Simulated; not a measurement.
# Sn2SSe5Li4, r2SCAN: a self-consistent calculation at fixed positions

Program: an electronic-structure code (development build), plane waves with its own PAW datasets. The cell is a crystal's, with a point defect. It was generated, and needn't be a real material.

## Input

Lengths are in Å, energies in eV and positions fractional. Keys for the starting density, mixing and convergence are left out.

```yaml
crystal:
  lattice:
    - [-0.005555, 7.235832, 0.006289]
    - [6.253443, -3.622737, -0.002118]
    - [3.98909, -0.008886, -6.670343]
  atoms:
    - { symbol: Sn, position: [0.168372, 0.495655, 0.833343] }
    - { symbol: Sn, position: [0.325401, 0.470292, 0.346034] }
    - { symbol: S, position: [0.180977, 0.207883, 0.73286] }
    - { symbol: Se, position: [0.028235, 0.208362, 0.239285] }
    - { symbol: Se, position: [0.530931, 0.854356, 0.727442] }
    - { symbol: Se, position: [0.307165, 0.847408, 0.236072] }
    - { symbol: Se, position: [0.845857, 0.520035, 0.745317] }
    - { symbol: Se, position: [0.682198, 0.556874, 0.253708] }
    - { symbol: Li, position: [0.482432, 0.127286, 0.842455] }
    - { symbol: Li, position: [0.623342, 0.117952, 0.349929] }
    - { symbol: Li, position: [0.791418, 0.73332, 0.900048] }
    - { symbol: Li, position: [0.96953, 0.749681, 0.402229] }
kpoints:
  mp_grid: { grid: [3, 4, 3], shift: [0.0, 0.5, 0.0] }
magnetization:
  spin_polarized: false
scf:
  occupations: { method: gaussian, width: 0.1048 }
  lower_state_search: "off"
hamiltonian:
  pseudopotentials: { kind: paw }
  xc: r2scan
total_charge: -1
basis:
  ecutwfc: 500
```

## Result

- Free energy: -41199.0970 eV per cell, -3433.2581 eV per atom (its zero depends on the PAW datasets)
- Energy extrapolated to zero smearing: -41199.0888 eV per cell
- Valence electrons: 127
- k-points at the start of the run: 18
- Spin: not polarised

Electrons near each atom are the smooth valence density's integral over a sphere (radii in Å: Sn 1.40, S 1.32, Se 1.40, Li 1.40). The spheres may overlap, only waves up to 11 Å⁻¹ are summed, and the values aren't ionic charges.

| Atom | Electrons |
|---|---|
| Sn 1 | 12.38 |
| Sn 2 | 12.41 |
| S 3 | 5.32 |
| Se 4 | 15.12 |
| Se 5 | 15.23 |
| Se 6 | 15.13 |
| Se 7 | 15.23 |
| Se 8 | 15.26 |
| Li 9 | 2.70 |
| Li 10 | 2.64 |
| Li 11 | 2.80 |
| Li 12 | 3.04 |

Long-wave Fourier components of the smooth valence density, as its integral over the cell times exp(-iG·r), in electrons:

| h k l | d, Å | Re | Im |
|---|---|---|---|
| 0 0 1 | 6.671 | -2.09 | -8.95 |
| 1 -1 0 | 6.000 | -5.34 | 14.6 |
| 1 0 0 | 5.998 | -1.48 | -9.09 |
| 0 1 1 | 5.919 | -6.13 | -3.80 |
| 0 1 0 | 5.365 | -24.9 | 10.3 |
| 1 -1 -1 | 5.282 | -2.89 | 18.2 |
| 1 0 1 | 5.270 | -6.05 | -0.06 |
| 1 0 -1 | 3.937 | 16.7 | -0.88 |
| 1 -1 1 | 3.933 | -6.04 | -17.6 |
| 0 1 2 | 3.855 | 15.5 | -25.6 |
| 2 -1 0 | 3.618 | 37.0 | 7.52 |
| 1 -2 -1 | 3.613 | 7.17 | -54.1 |
| 1 1 1 | 3.608 | -16.5 | -39.7 |
| 0 1 -1 | 3.412 | 6.82 | 2.86 |

This state isn't known to be the ground state.
